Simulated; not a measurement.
# ReF6Rb2, PBE: a self-consistent calculation at fixed positions

Program: an electronic-structure code (development build), plane waves with its own PAW datasets. The cell is strained, with displaced atoms. It was generated, and needn't be a real material.

## Input

Lengths are in Å, energies in eV and positions fractional. Keys for the starting density, mixing and convergence are left out.

```yaml
crystal:
  lattice:
    - [2.996851, 5.194826, -0.009186]
    - [-2.996243, 5.194475, -0.007673]
    - [-0.001192, -0.007663, 4.682441]
  atoms:
    - { symbol: Re, position: [0.992448, 0.004283, 0.015451] }
    - { symbol: F, position: [0.329692, 0.879579, 0.175012] }
    - { symbol: F, position: [0.807867, 0.331419, 0.24652] }
    - { symbol: F, position: [0.80315, 0.876605, 0.238826] }
    - { symbol: F, position: [0.13427, 0.162444, 0.774394] }
    - { symbol: F, position: [0.198086, 0.667561, 0.788704] }
    - { symbol: F, position: [0.709176, 0.143087, 0.774994] }
    - { symbol: Rb, position: [0.345637, 0.307354, 0.307934] }
    - { symbol: Rb, position: [0.706628, 0.678819, 0.747171] }
kpoints:
  mp_grid: { grid: [4, 4, 4], shift: [0.5, 0.5, 0.5] }
magnetization:
  spin_polarized: false
scf:
  occupations: { method: gaussian, width: 0.0122 }
  lower_state_search: "off"
hamiltonian:
  pseudopotentials: { kind: paw }
  xc: pbe
basis:
  ecutwfc: 420
```

## Result

- Free energy: -22256.6501 eV per cell, -2472.9611 eV per atom (its zero depends on the PAW datasets)
- Energy extrapolated to zero smearing: -22256.6480 eV per cell
- Valence electrons: 75
- k-points at the start of the run: 32
- Spin: not polarised

Electrons near each atom are the smooth valence density's integral over a sphere (radii in Å: Re 1.40, F 0.96, Rb 1.40). The spheres may overlap, only waves up to 11 Å⁻¹ are summed, and the values aren't ionic charges.

| Atom | Electrons |
|---|---|
| Re 1 | 14.31 |
| F 2 | 6.75 |
| F 3 | 6.70 |
| F 4 | 6.74 |
| F 5 | 6.75 |
| F 6 | 6.69 |
| F 7 | 6.78 |
| Rb 8 | 7.48 |
| Rb 9 | 7.48 |

Long-wave Fourier components of the smooth valence density, as its integral over the cell times exp(-iG·r), in electrons:

| h k l | d, Å | Re | Im |
|---|---|---|---|
| 1 1 0 | 5.195 | 12.3 | -0.29 |
| 1 0 0 | 5.191 | 12.3 | 3.24 |
| 0 1 0 | 5.191 | 16.9 | -2.16 |
| 0 0 1 | 4.682 | 15.8 | -0.29 |
| 1 1 -1 | 3.484 | 12.6 | -3.58 |
| 1 0 -1 | 3.481 | 7.81 | -4.29 |
| 0 1 -1 | 3.479 | 14.1 | 5.80 |
| 0 1 1 | 3.475 | 10.5 | 0.39 |
| 1 0 1 | 3.474 | 12.0 | 1.98 |
| 1 1 1 | 3.472 | 11.4 | -1.52 |
| 2 1 0 | 2.999 | 5.20 | -1.55 |
| 1 2 0 | 2.998 | 4.75 | -2.77 |
| 1 -1 0 | 2.997 | 5.53 | 3.07 |
| 2 2 0 | 2.597 | -8.53 | 1.76 |

This state isn't known to be the ground state.
